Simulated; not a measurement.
# Hg6S4Cl4, a composed functional: a self-consistent calculation at fixed positions

Program: an electronic-structure code (development build), plane waves with its own PAW datasets. The cell is strained, with displaced atoms. It was generated, and needn't be a real material.

## Input

Lengths are in Å, energies in eV and positions fractional. Keys for the starting density, mixing and convergence are left out.

```yaml
crystal:
  lattice:
    - [-4.467459, 4.578537, 4.229991]
    - [4.630087, -4.62893, 4.443012]
    - [4.403866, 4.565337, -4.280384]
  atoms:
    - { symbol: Hg, position: [0.273007, 0.569073, 0.292818] }
    - { symbol: Hg, position: [0.751375, 0.939875, 0.216256] }
    - { symbol: Hg, position: [0.301861, 0.230052, 0.550609] }
    - { symbol: Hg, position: [0.200644, 0.7453, 0.948386] }
    - { symbol: Hg, position: [0.554219, 0.303617, 0.262759] }
    - { symbol: Hg, position: [0.95797, 0.214214, 0.760153] }
    - { symbol: S, position: [0.521609, 0.521532, 0.541699] }
    - { symbol: S, position: [0.515705, 0.999308, 0.957309] }
    - { symbol: S, position: [0.996118, 0.547229, 0.021219] }
    - { symbol: S, position: [0.000819, 0.968137, 0.49198] }
    - { symbol: Cl, position: [0.019024, 0.974745, 0.002896] }
    - { symbol: Cl, position: [0.504205, 0.014418, 0.500443] }
    - { symbol: Cl, position: [0.476866, 0.519347, 0.006589] }
    - { symbol: Cl, position: [0.004875, 0.470964, 0.526207] }
kpoints:
  mp_grid: { grid: [3, 3, 3], shift: [0.5, 0.5, 0.5] }
magnetization:
  spin_polarized: false
scf:
  occupations: { method: fermi_dirac }
  lower_state_search: "off"
hamiltonian:
  pseudopotentials: { kind: paw }
  xc: { exchange: r2scan, correlation: pbe }
basis:
  ecutwfc: 500
```

## Result

- Free energy: -90920.1924 eV per cell, -6494.2995 eV per atom (its zero depends on the PAW datasets)
- Energy extrapolated to zero smearing: -90920.1924 eV per cell
- Valence electrons: 172
- k-points at the start of the run: 14
- Spin: not polarised

Electrons near each atom are the smooth valence density's integral over a sphere (radii in Å: Hg 1.40, S 1.32, Cl 1.28). The spheres may overlap, only waves up to 11 Å⁻¹ are summed, and the values aren't ionic charges.

| Atom | Electrons |
|---|---|
| Hg 1 | 18.51 |
| Hg 2 | 18.59 |
| Hg 3 | 18.76 |
| Hg 4 | 18.86 |
| Hg 5 | 18.48 |
| Hg 6 | 18.42 |
| S 7 | 5.41 |
| S 8 | 5.26 |
| S 9 | 5.63 |
| S 10 | 5.57 |
| Cl 11 | 6.22 |
| Cl 12 | 6.23 |
| Cl 13 | 6.23 |
| Cl 14 | 6.22 |

Long-wave Fourier components of the smooth valence density, as its integral over the cell times exp(-iG·r), in electrons:

| h k l | d, Å | Re | Im |
|---|---|---|---|
| 1 -1 0 | 6.469 | -0.36 | 19.5 |
| 0 0 1 | 6.381 | -1.22 | -20.8 |
| 0 1 0 | 6.371 | 0.41 | -16.6 |
| 0 1 -1 | 6.325 | -8.46 | 26.9 |
| 1 0 0 | 6.256 | -2.09 | -23.2 |
| 1 0 -1 | 6.142 | 1.63 | -26.8 |
| 1 -1 1 | 4.571 | -20.9 | -0.40 |
| 1 -1 -1 | 4.514 | -21.7 | 6.17 |
| 1 1 -1 | 4.334 | -21.1 | 8.06 |
| 1 -2 1 | 3.746 | -19.4 | -37.6 |
| 1 -2 0 | 3.739 | 22.1 | 27.7 |
| 0 1 1 | 3.691 | 16.1 | 36.8 |
| 1 0 1 | 3.683 | 20.7 | 33.0 |
| 2 -1 0 | 3.670 | -16.1 | 32.1 |

This state isn't known to be the ground state.
